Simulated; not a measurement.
# HgRb2I4, RPBE: a self-consistent calculation at fixed positions

Program: an electronic-structure code (development build), plane waves with its own PAW datasets. The cell is a known structure type with other elements put in, then strained and with its atoms displaced. It was generated, and needn't be a real material.

## Input

Lengths are in Å, energies in eV and positions fractional. Keys for the starting density, mixing and convergence are left out.

```yaml
crystal:
  lattice:
    - [6.700112, -0.040727, 0.00068]
    - [-0.040727, 6.713444, 0.001092]
    - [0.00068, 0.001092, 6.653457]
  atoms:
    - { symbol: Hg, position: [0.008884, 0.028339, 0.98919] }
    - { symbol: Rb, position: [0.989537, 0.499707, 0.484161] }
    - { symbol: Rb, position: [0.490559, 0.016934, 0.511193] }
    - { symbol: I, position: [0.272038, 0.262341, 0.219409] }
    - { symbol: I, position: [0.280051, 0.72953, 0.762992] }
    - { symbol: I, position: [0.721715, 0.704017, 0.212583] }
    - { symbol: I, position: [0.727841, 0.275865, 0.783524] }
kpoints:
  mp_grid: { grid: [3, 3, 3], shift: [0.5, 0.0, 0.0] }
magnetization:
  spin_polarized: false
scf:
  occupations: { method: fermi_dirac }
  lower_state_search: "off"
hamiltonian:
  pseudopotentials: { kind: paw }
  xc: rpbe
basis:
  ecutwfc: 420
```

## Result

- Free energy: -50467.3700 eV per cell, -7209.6243 eV per atom (its zero depends on the PAW datasets)
- Energy extrapolated to zero smearing: -50467.3693 eV per cell
- Valence electrons: 106
- k-points at the start of the run: 14
- Spin: not polarised

Electrons near each atom are the smooth valence density's integral over a sphere (radii in Å: Hg 1.40, Rb 1.40, I 1.40). The spheres may overlap, only waves up to 11 Å⁻¹ are summed, and the values aren't ionic charges.

| Atom | Electrons |
|---|---|
| Hg 1 | 18.41 |
| Rb 2 | 7.62 |
| Rb 3 | 7.63 |
| I 4 | 15.18 |
| I 5 | 15.17 |
| I 6 | 15.16 |
| I 7 | 15.18 |

Long-wave Fourier components of the smooth valence density, as its integral over the cell times exp(-iG·r), in electrons:

| h k l | d, Å | Re | Im |
|---|---|---|---|
| 0 1 0 | 6.713 | 7.69 | -4.35 |
| 1 0 0 | 6.700 | 8.15 | -0.90 |
| 0 0 1 | 6.654 | 14.0 | 1.29 |
| 1 -1 0 | 4.771 | 4.59 | -1.57 |
| 0 1 1 | 4.726 | 13.5 | -0.38 |
| 0 1 -1 | 4.725 | 14.8 | -6.49 |
| 1 0 1 | 4.721 | 14.7 | 1.16 |
| 1 0 -1 | 4.721 | 14.4 | 1.49 |
| 1 1 0 | 4.714 | 4.75 | -8.24 |
| 1 -1 -1 | 3.877 | 29.7 | 48.0 |
| 1 -1 1 | 3.877 | 24.9 | -43.7 |
| 1 1 1 | 3.847 | 22.2 | 43.4 |
| 1 1 -1 | 3.845 | 25.5 | -51.8 |
| 0 2 0 | 3.357 | -19.4 | -9.40 |

This state isn't known to be the ground state.
